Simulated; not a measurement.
# Mg2Sb2Eu, PBE with spin-orbit coupling: a self-consistent calculation at fixed positions

Program: an electronic-structure code (development build), plane waves with its own PAW datasets. The cell matches entry 7222675 of the Crystallography Open Database, at 0.968 times its volume per atom.

## Input

Lengths are in Å, energies in eV and positions fractional. Keys for the starting density, mixing and convergence are left out.

```yaml
crystal:
  lattice:
    - [4.64498202, 0.0, 0.0]
    - [-2.32249101, 4.02267315, 0.0]
    - [0.0, 0.0, 7.6417127]
  atoms:
    - { symbol: Mg, position: [0.3333, 0.6667, 0.6308] }
    - { symbol: Mg, position: [0.6667, 0.3333, 0.3692] }
    - { symbol: Sb, position: [0.6667, 0.3333, 0.7471] }
    - { symbol: Sb, position: [0.3333, 0.6667, 0.2529] }
    - { symbol: Eu, position: [0.0, 0.0, 0.0], spin: 7, spin_axis: [1.0, 0.0, 0.0] }
kpoints:
  mp_grid: { grid: [5, 5, 3], shift: [0.0, 0.0, 0.5] }
magnetization:
  noncollinear: true
  spin_orbit: true
scf:
  occupations: { method: fermi_dirac }
hamiltonian:
  pseudopotentials: { kind: paw_fr }
  xc: pbe
basis:
  ecutwfc: 420
```

## Result

- Free energy: -25600.9603 eV per cell, -5120.1921 eV per atom (its zero depends on the PAW datasets)
- Energy extrapolated to zero smearing: -25600.9235 eV per cell
- Valence electrons: 67
- k-points at the start of the run: 38
- Spin: spinor wavefunctions
- Total spin moment of the cell: about (6.9, 0.0, 0.0) μB

Electrons near each atom are the smooth valence density's integral over a sphere (radii in Å: Mg 1.40, Sb 1.40, Eu 1.40). The spheres may overlap, only waves up to 11 Å⁻¹ are summed, and the values aren't ionic charges. The spin moments are the program's own, under a smooth weight round each atom that overlaps its neighbours', so an atom can show some of a neighbour's spin and they needn't add up to the total.

| Atom | Electrons | Spin moment (x, y, z), μB |
|---|---|---|
| Mg 1 | 8.93 | 0.00, 0.00, 0.00 |
| Mg 2 | 8.93 | 0.00, 0.00, 0.00 |
| Sb 3 | 13.30 | -0.01, 0.00, 0.00 |
| Sb 4 | 13.30 | -0.01, 0.00, 0.00 |
| Eu 5 | 14.76 | 6.38, 0.00, 0.00 |

Long-wave Fourier components of the smooth valence density, as its integral over the cell times exp(-iG·r), in electrons:

| h k l | d, Å | Re | Im |
|---|---|---|---|
| 0 0 1 | 7.642 | 2.11 | 0.00 |
| 0 1 0 | 4.023 | -6.96 | 0.00 |
| 1 0 0 | 4.023 | -6.96 | 0.00 |
| 1 -1 0 | 4.023 | -6.98 | 0.00 |
| 0 0 2 | 3.821 | -10.9 | 0.00 |
| 0 1 1 | 3.560 | 24.5 | 0.00 |
| 0 1 -1 | 3.560 | 8.40 | 0.00 |
| 1 0 1 | 3.560 | 8.40 | 0.00 |
| 1 0 -1 | 3.560 | 24.5 | 0.00 |
| 1 -1 1 | 3.560 | 24.5 | 0.00 |
| 1 -1 -1 | 3.560 | 8.41 | 0.00 |
| 0 1 2 | 2.770 | 29.1 | 0.00 |
| 0 1 -2 | 2.770 | 6.59 | 0.00 |
| 1 0 2 | 2.770 | 6.59 | 0.00 |

This state isn't known to be the ground state.
